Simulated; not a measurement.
# Th2Te2O2, PBEsol: a self-consistent calculation at fixed positions

Program: an electronic-structure code (development build), plane waves with its own PAW datasets. The cell matches entry 4329801 of the Crystallography Open Database, at 1.010 times its volume per atom.

## Input

Lengths are in Å, energies in eV and positions fractional. Keys for the starting density, mixing and convergence are left out.

```yaml
crystal:
  lattice:
    - [4.131486, 0.0, 0.0]
    - [0.0, 4.131486, 0.0]
    - [0.0, 0.0, 7.554841]
  atoms:
    - { symbol: Th, position: [0.25, 0.25, 0.17116] }
    - { symbol: Th, position: [0.75, 0.75, 0.82884] }
    - { symbol: Te, position: [0.25, 0.25, 0.63421] }
    - { symbol: Te, position: [0.75, 0.75, 0.36579] }
    - { symbol: O, position: [0.75, 0.25, 0.0] }
    - { symbol: O, position: [0.25, 0.75, 0.0] }
kpoints:
  mp_grid: { grid: [4, 4, 3], shift: [0.0, 0.0, 0.0] }
magnetization:
  spin_polarized: false
scf:
  occupations: { method: fermi_dirac }
  lower_state_search: "off"
hamiltonian:
  pseudopotentials: { kind: paw }
  xc: pbesol
basis:
  ecutwfc: 420
```

## Result

- Free energy: -41047.8484 eV per cell, -6841.3081 eV per atom (its zero depends on the PAW datasets)
- Energy extrapolated to zero smearing: -41047.8422 eV per cell
- Valence electrons: 68
- k-points at the start of the run: 12
- Spin: not polarised

Electrons near each atom are the smooth valence density's integral over a sphere (radii in Å: Th 1.40, Te 1.40, O 0.95). The spheres may overlap, only waves up to 11 Å⁻¹ are summed, and the values aren't ionic charges.

| Atom | Electrons |
|---|---|
| Th 1 | 8.52 |
| Th 2 | 8.52 |
| Te 3 | 14.24 |
| Te 4 | 14.24 |
| O 5 | 5.68 |
| O 6 | 5.68 |

Long-wave Fourier components of the smooth valence density, as its integral over the cell times exp(-iG·r), in electrons:

| h k l | d, Å | Re | Im |
|---|---|---|---|
| 0 0 1 | 7.555 | 1.39 | 0.00 |
| 0 0 2 | 3.777 | 1.17 | 0.00 |
| 0 1 1 | 3.625 | 7.04 | 0.00 |
| 0 1 -1 | 3.625 | -7.04 | 0.00 |
| 1 0 1 | 3.625 | 7.04 | 0.00 |
| 1 0 -1 | 3.625 | -7.04 | 0.00 |
| 1 1 0 | 2.921 | -16.7 | 0.00 |
| 1 -1 0 | 2.921 | 16.7 | 0.00 |
| 0 1 2 | 2.788 | -23.0 | 0.00 |
| 0 1 -2 | 2.788 | 23.0 | 0.00 |
| 1 0 2 | 2.788 | -23.0 | 0.00 |
| 1 0 -2 | 2.788 | 23.0 | 0.00 |
| 1 1 1 | 2.725 | 16.9 | 0.00 |
| 1 1 -1 | 2.725 | 16.9 | 0.00 |

This state isn't known to be the ground state.
